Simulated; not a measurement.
# YS2Na, PBE: a self-consistent calculation at fixed positions

Program: an electronic-structure code (development build), plane waves with its own PAW datasets. The cell is a known structure type with other elements put in, then strained and with its atoms displaced. It was generated, and needn't be a real material.

## Input

Lengths are in Å, energies in eV and positions fractional. Keys for the starting density, mixing and convergence are left out.

```yaml
crystal:
  lattice:
    - [2.018113, 3.442924, -0.013686]
    - [-1.997, 3.430734, 0.046308]
    - [-0.107357, -2.259722, 6.801347]
  atoms:
    - { symbol: "Y", position: [0.970887, 0.995732, 0.018581] }
    - { symbol: S, position: [0.25975, 0.261679, 0.779258] }
    - { symbol: S, position: [0.743553, 0.736037, 0.21038] }
    - { symbol: Na, position: [0.51914, 0.472008, 0.523218] }
kpoints:
  mp_grid: { grid: [5, 5, 3], shift: [0.0, 0.0, 0.0] }
magnetization:
  spin_polarized: false
scf:
  occupations: { method: gaussian, width: 0.0193 }
  lower_state_search: "off"
hamiltonian:
  pseudopotentials: { kind: paw }
  xc: pbe
basis:
  ecutwfc: 420
```

## Result

- Free energy: -7146.4287 eV per cell, -1786.6072 eV per atom (its zero depends on the PAW datasets)
- Energy extrapolated to zero smearing: -7146.4287 eV per cell
- Valence electrons: 32
- k-points at the start of the run: 38
- Spin: not polarised

Electrons near each atom are the smooth valence density's integral over a sphere (radii in Å: Y 1.40, S 1.32, Na 1.40). The spheres may overlap, only waves up to 11 Å⁻¹ are summed, and the values aren't ionic charges.

| Atom | Electrons |
|---|---|
| Y 1 | 8.90 |
| S 2 | 5.37 |
| S 3 | 5.47 |
| Na 4 | 8.22 |

Long-wave Fourier components of the smooth valence density, as its integral over the cell times exp(-iG·r), in electrons:

| h k l | d, Å | Re | Im |
|---|---|---|---|
| 0 0 1 | 6.810 | 3.17 | 0.27 |
| 0 1 0 | 3.425 | -1.44 | -1.06 |
| 1 0 0 | 3.415 | -1.40 | 1.95 |
| 0 0 2 | 3.405 | 6.56 | -3.81 |
| 1 1 -1 | 3.384 | -1.80 | 0.52 |
| 1 0 -1 | 3.312 | 6.20 | 2.19 |
| 1 1 0 | 3.267 | 6.31 | 1.63 |
| 0 1 -1 | 3.244 | 6.06 | 3.16 |
| 0 1 1 | 2.904 | 16.5 | -0.06 |
| 1 0 1 | 2.846 | 15.9 | -1.29 |
| 1 1 -2 | 2.839 | 15.1 | 3.96 |
| 1 0 -2 | 2.675 | -3.69 | 0.91 |
| 1 1 1 | 2.642 | -3.24 | 0.98 |
| 0 1 -2 | 2.600 | -2.75 | -1.61 |

This state isn't known to be the ground state.
